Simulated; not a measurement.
# B3Lu3Mg3, a composed functional: a self-consistent calculation at fixed positions

Program: an electronic-structure code (development build), plane waves with its own PAW datasets. The cell is a known structure type with other elements put in, then strained and with its atoms displaced. It was generated, and needn't be a real material.

## Input

Lengths are in Å, energies in eV and positions fractional. Keys for the starting density, mixing and convergence are left out.

```yaml
crystal:
  lattice:
    - [3.393465, 5.867698, -0.013639]
    - [-3.412095, 5.878453, -0.018892]
    - [0.002814, -0.010061, 3.631466]
  atoms:
    - { symbol: B, position: [0.997707, 0.009654, 0.490068] }
    - { symbol: Lu, position: [0.599646, 0.407492, 0.983572] }
    - { symbol: Lu, position: [0.403959, 0.995544, 0.00109] }
    - { symbol: Lu, position: [0.991665, 0.609833, 0.992778] }
    - { symbol: Mg, position: [0.25068, 0.75058, 0.52832] }
    - { symbol: Mg, position: [0.747078, 0.003704, 0.525751] }
    - { symbol: Mg, position: [0.998737, 0.268546, 0.469733] }
    - { symbol: B, position: [0.316769, 0.353868, 0.504441] }
    - { symbol: B, position: [0.665501, 0.675753, 0.455113] }
kpoints:
  mp_grid: { grid: [2, 2, 4], shift: [0, 0, 0] }
magnetization:
  spin_polarized: false
scf:
  occupations: { method: fermi_dirac, width: 0.0206 }
hamiltonian:
  pseudopotentials: { kind: paw }
  xc:
    exchange: pbe
    correlation: pbe
    exx: { coeff: 0.196, omega: 0.269 }
basis:
  ecutwfc: 420
```

## Result

The hybrid ran on the mesh above. Its free energy and density were then corrected to a 3×3×5 mesh, by adding the change that a PBE run showed between the two meshes.

- Free energy: -50429.2924 eV per cell, -5603.2547 eV per atom (its zero depends on the PAW datasets)
- Valence electrons: 114
- k-points at the start of the run: 12
- Spin: not polarised

Electrons near each atom are the smooth valence density's integral over a sphere (radii in Å: B 1.15, Lu 1.40, Mg 1.40). The spheres may overlap, only waves up to 11 Å⁻¹ are summed, and the values aren't ionic charges.

| Atom | Electrons |
|---|---|
| B 1 | 3.19 |
| Lu 2 | 22.90 |
| Lu 3 | 22.91 |
| Lu 4 | 22.95 |
| Mg 5 | 9.79 |
| Mg 6 | 9.79 |
| Mg 7 | 9.77 |
| B 8 | 2.54 |
| B 9 | 2.60 |

Long-wave Fourier components of the smooth valence density, as its integral over the cell times exp(-iG·r), in electrons:

| h k l | d, Å | Re | Im |
|---|---|---|---|
| 0 1 0 | 5.897 | -5.69 | 2.55 |
| 1 0 0 | 5.880 | -5.10 | 1.56 |
| 1 1 0 | 5.873 | -5.60 | -0.94 |
| 0 0 1 | 3.631 | 28.2 | 3.22 |
| 1 -1 0 | 3.403 | -25.8 | -24.0 |
| 1 2 0 | 3.398 | -27.5 | -22.5 |
| 2 1 0 | 3.389 | -26.6 | 23.8 |
| 0 1 -1 | 3.098 | -15.3 | 3.02 |
| 1 1 -1 | 3.096 | -13.9 | -3.57 |
| 1 0 -1 | 3.092 | -17.7 | 3.07 |
| 1 0 1 | 3.088 | -18.9 | -0.64 |
| 0 1 1 | 3.086 | -18.6 | 1.32 |
| 1 1 1 | 3.081 | -20.7 | 2.06 |
| 0 2 0 | 2.948 | 20.4 | 1.22 |

This state isn't known to be the ground state.
